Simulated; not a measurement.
# Cd2In4Te8, a composed functional: a self-consistent calculation at fixed positions

Program: an electronic-structure code (development build), plane waves with its own PAW datasets. The cell is a slab in vacuum. It was generated, and needn't be a real material.

## Input

Lengths are in Å, energies in eV and positions fractional. Keys for the starting density, mixing and convergence are left out.

```yaml
crystal:
  lattice:
    - [7.725181, 0.0, 0.0]
    - [2.415462, 5.580177, 0.0]
    - [0.0, 0.0, 26.81698553]
  atoms:
    - { symbol: Cd, position: [0.076653, 0.953034, 0.34334124] }
    - { symbol: Cd, position: [0.442368, 0.78482, 0.55356296] }
    - { symbol: In, position: [0.296496, 0.364321, 0.44831759] }
    - { symbol: In, position: [0.645167, 0.200469, 0.65843465] }
    - { symbol: In, position: [0.681848, 0.658929, 0.39653484] }
    - { symbol: In, position: [0.071727, 0.490172, 0.60431634] }
    - { symbol: Te, position: [0.965841, 0.293557, 0.42672667] }
    - { symbol: Te, position: [0.343458, 0.080014, 0.62883882] }
    - { symbol: Te, position: [0.38841, 0.536313, 0.37017246] }
    - { symbol: Te, position: [0.777643, 0.377616, 0.57539869] }
    - { symbol: Te, position: [0.788695, 0.851014, 0.31696329] }
    - { symbol: Te, position: [0.152436, 0.70056, 0.52658988] }
    - { symbol: Te, position: [0.580616, 0.988181, 0.47446199] }
    - { symbol: Te, position: [0.977795, 0.796544, 0.68303671] }
kpoints:
  mp_grid: { grid: [3, 3, 1], shift: [0.5, 0.0, 0.0] }
magnetization:
  spin_polarized: false
scf:
  occupations: { method: fermi_dirac }
  lower_state_search: "off"
hamiltonian:
  pseudopotentials: { kind: paw }
  xc:
    exchange: { pbe: { weight: 1.0, kappa: 0.798, mu: 0.1509 } }
    correlation: pbesol
efield:
  axis: 3
  dipole_correction: true
  amplitude: 0.134
basis:
  ecutwfc: 420
```

## Result

- Free energy: -94031.3876 eV per cell, -6716.5277 eV per atom (its zero depends on the PAW datasets)
- Energy extrapolated to zero smearing: -94031.3262 eV per cell
- Valence electrons: 220
- k-points at the start of the run: 5
- Spin: not polarised

Electrons near each atom are the smooth valence density's integral over a sphere (radii in Å: Cd 1.40, In 1.40, Te 1.40). The spheres may overlap, only waves up to 11 Å⁻¹ are summed, and the values aren't ionic charges.

| Atom | Electrons |
|---|---|
| Cd 1 | 18.70 |
| Cd 2 | 18.89 |
| In 3 | 11.65 |
| In 4 | 11.36 |
| In 5 | 11.61 |
| In 6 | 11.64 |
| Te 7 | 14.19 |
| Te 8 | 14.22 |
| Te 9 | 14.22 |
| Te 10 | 14.13 |
| Te 11 | 14.15 |
| Te 12 | 14.23 |
| Te 13 | 14.21 |
| Te 14 | 14.10 |

Long-wave Fourier components of the smooth valence density, as its integral over the cell times exp(-iG·r), in electrons:

| h k l | d, Å | Re | Im |
|---|---|---|---|
| 0 0 1 | 26.817 | -164 | -3.08 |
| 0 0 2 | 13.409 | 44.5 | 1.50 |
| 0 0 3 | 8.939 | 42.5 | 4.95 |
| 1 0 0 | 7.090 | 5.42 | -4.17 |
| 1 0 1 | 6.854 | 9.17 | 4.92 |
| 1 0 -1 | 6.854 | 0.71 | 13.7 |
| 0 0 4 | 6.704 | -49.9 | -11.6 |
| 1 0 2 | 6.267 | -27.2 | -9.25 |
| 1 0 -2 | 6.267 | -17.9 | -23.1 |
| 1 1 0 | 5.596 | 0.28 | 7.93 |
| 0 1 0 | 5.580 | 6.83 | 24.2 |
| 1 0 3 | 5.555 | 27.9 | 6.72 |
| 1 0 -3 | 5.555 | 20.8 | 16.9 |
| 1 1 1 | 5.478 | -1.25 | -4.76 |

This state isn't known to be the ground state.
